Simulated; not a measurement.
# NiY, r2SCAN: a self-consistent calculation at fixed positions

Program: an electronic-structure code (development build), plane waves with its own PAW datasets. The cell is a crystal's, with a point defect. It was generated, and needn't be a real material.

## Input

Lengths are in Å, energies in eV and positions fractional. Keys for the starting density, mixing and convergence are left out.

```yaml
crystal:
  lattice:
    - [0.003567, 2.724066, 2.721385]
    - [2.719379, -0.000165, 2.725117]
    - [2.718416, 2.726834, 0.000798]
  atoms:
    - { symbol: Ni, position: [0.98534, 0.006673, 0.996705] }
    - { symbol: "Y", position: [0.513715, 0.503398, 0.501115] }
kpoints:
  mp_grid: { grid: [6, 6, 6], shift: [0.0, 0.5, 0.5] }
magnetization:
  spin_polarized: false
scf:
  occupations: { method: cold, width: 0.0223 }
  lower_state_search: "off"
hamiltonian:
  pseudopotentials: { kind: paw }
  xc: r2scan
basis:
  ecutwfc: 500
```

## Result

- Free energy: -9705.1941 eV per cell, -4852.5971 eV per atom (its zero depends on the PAW datasets)
- Energy extrapolated to zero smearing: -9705.1943 eV per cell
- Valence electrons: 29
- k-points at the start of the run: 108
- Spin: not polarised

Electrons near each atom are the smooth valence density's integral over a sphere (radii in Å: Ni 1.38, Y 1.40). The spheres may overlap, only waves up to 11 Å⁻¹ are summed, and the values aren't ionic charges.

| Atom | Electrons |
|---|---|
| Ni 1 | 17.71 |
| Y 2 | 9.03 |

Long-wave Fourier components of the smooth valence density, as its integral over the cell times exp(-iG·r), in electrons:

| h k l | d, Å | Re | Im |
|---|---|---|---|
| 0 1 0 | 3.145 | 8.46 | -0.47 |
| 1 1 1 | 3.144 | 8.46 | 1.63 |
| 0 0 1 | 3.143 | 8.46 | 0.33 |
| 1 0 0 | 3.139 | 8.42 | 1.77 |
| 1 0 1 | 2.725 | 17.5 | 1.04 |
| 1 1 0 | 2.723 | 17.6 | 0.16 |
| 0 1 1 | 2.717 | 17.6 | -0.41 |
| 0 1 -1 | 1.927 | 12.8 | -0.68 |
| 2 1 1 | 1.925 | 12.6 | 1.14 |
| 1 1 2 | 1.925 | 12.7 | 0.62 |
| 1 2 1 | 1.925 | 12.8 | -0.06 |
| 1 -1 0 | 1.923 | 12.7 | 1.19 |
| 1 0 -1 | 1.922 | 12.7 | 0.52 |
| 1 0 2 | 1.644 | 6.90 | 1.32 |

This state isn't known to be the ground state.
